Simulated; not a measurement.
# O6La2Co2, PBE: a self-consistent calculation at fixed positions

Program: an electronic-structure code (development build), plane waves with its own PAW datasets. The cell is strained, with displaced atoms. It was generated, and needn't be a real material.

## Input

Lengths are in Å, energies in eV and positions fractional. Keys for the starting density, mixing and convergence are left out.

```yaml
crystal:
  lattice:
    - [2.594662, 2.725595, 3.82972]
    - [2.612374, -2.694334, 3.79535]
    - [5.346933, -0.017481, 0.000275]
  atoms:
    - { symbol: O, position: [0.709763, 0.336626, 0.239451] }
    - { symbol: O, position: [0.262653, 0.704665, 0.745371] }
    - { symbol: La, position: [0.239179, 0.759848, 0.23876] }
    - { symbol: La, position: [0.785247, 0.242901, 0.72629] }
    - { symbol: O, position: [0.255074, 0.19798, 0.805452] }
    - { symbol: O, position: [0.778954, 0.728735, 0.71535] }
    - { symbol: O, position: [0.708713, 0.842934, 0.221255] }
    - { symbol: O, position: [0.141683, 0.32504, 0.278966] }
    - { symbol: Co, position: [0.485175, 0.01471, 0.509538] }
    - { symbol: Co, position: [0.985264, 0.5257, 0.017139] }
kpoints:
  mp_grid: { grid: [4, 4, 4], shift: [0.0, 0.5, 0.5] }
magnetization:
  spin_polarized: false
scf:
  occupations: { method: fermi_dirac }
  lower_state_search: "off"
hamiltonian:
  pseudopotentials: { kind: paw }
  xc: pbe
total_charge: 2
basis:
  ecutwfc: 420
```

## Result

- Free energy: -26189.2790 eV per cell, -2618.9279 eV per atom (its zero depends on the PAW datasets)
- Energy extrapolated to zero smearing: -26189.0898 eV per cell
- Valence electrons: 90
- k-points at the start of the run: 32
- Spin: not polarised

Electrons near each atom are the smooth valence density's integral over a sphere (radii in Å: O 0.95, La 1.40, Co 1.39). The spheres may overlap, only waves up to 11 Å⁻¹ are summed, and the values aren't ionic charges.

| Atom | Electrons |
|---|---|
| O 1 | 5.62 |
| O 2 | 5.61 |
| La 3 | 8.09 |
| La 4 | 8.15 |
| O 5 | 5.60 |
| O 6 | 5.59 |
| O 7 | 5.62 |
| O 8 | 5.80 |
| Co 9 | 17.37 |
| Co 10 | 18.62 |

Long-wave Fourier components of the smooth valence density, as its integral over the cell times exp(-iG·r), in electrons:

| h k l | d, Å | Re | Im |
|---|---|---|---|
| 1 0 0 | 4.444 | 2.88 | 0.65 |
| 0 0 1 | 4.415 | 0.26 | -0.95 |
| 0 1 0 | 4.391 | -1.86 | 1.47 |
| 1 1 1 | 4.340 | -0.27 | 1.64 |
| 0 1 1 | 3.818 | -23.8 | 6.86 |
| 1 1 0 | 3.812 | -25.8 | -1.11 |
| 1 0 1 | 3.794 | 25.6 | -1.11 |
| 1 0 -1 | 2.728 | 19.9 | 2.51 |
| 1 -1 0 | 2.710 | -23.9 | -2.01 |
| 0 1 -1 | 2.695 | -20.6 | -0.83 |
| 2 1 1 | 2.684 | -22.4 | 4.21 |
| 1 1 2 | 2.673 | -21.4 | 2.84 |
| 1 2 1 | 2.668 | 23.0 | -3.61 |
| 1 -1 -1 | 2.322 | -2.35 | -3.77 |

This state isn't known to be the ground state.
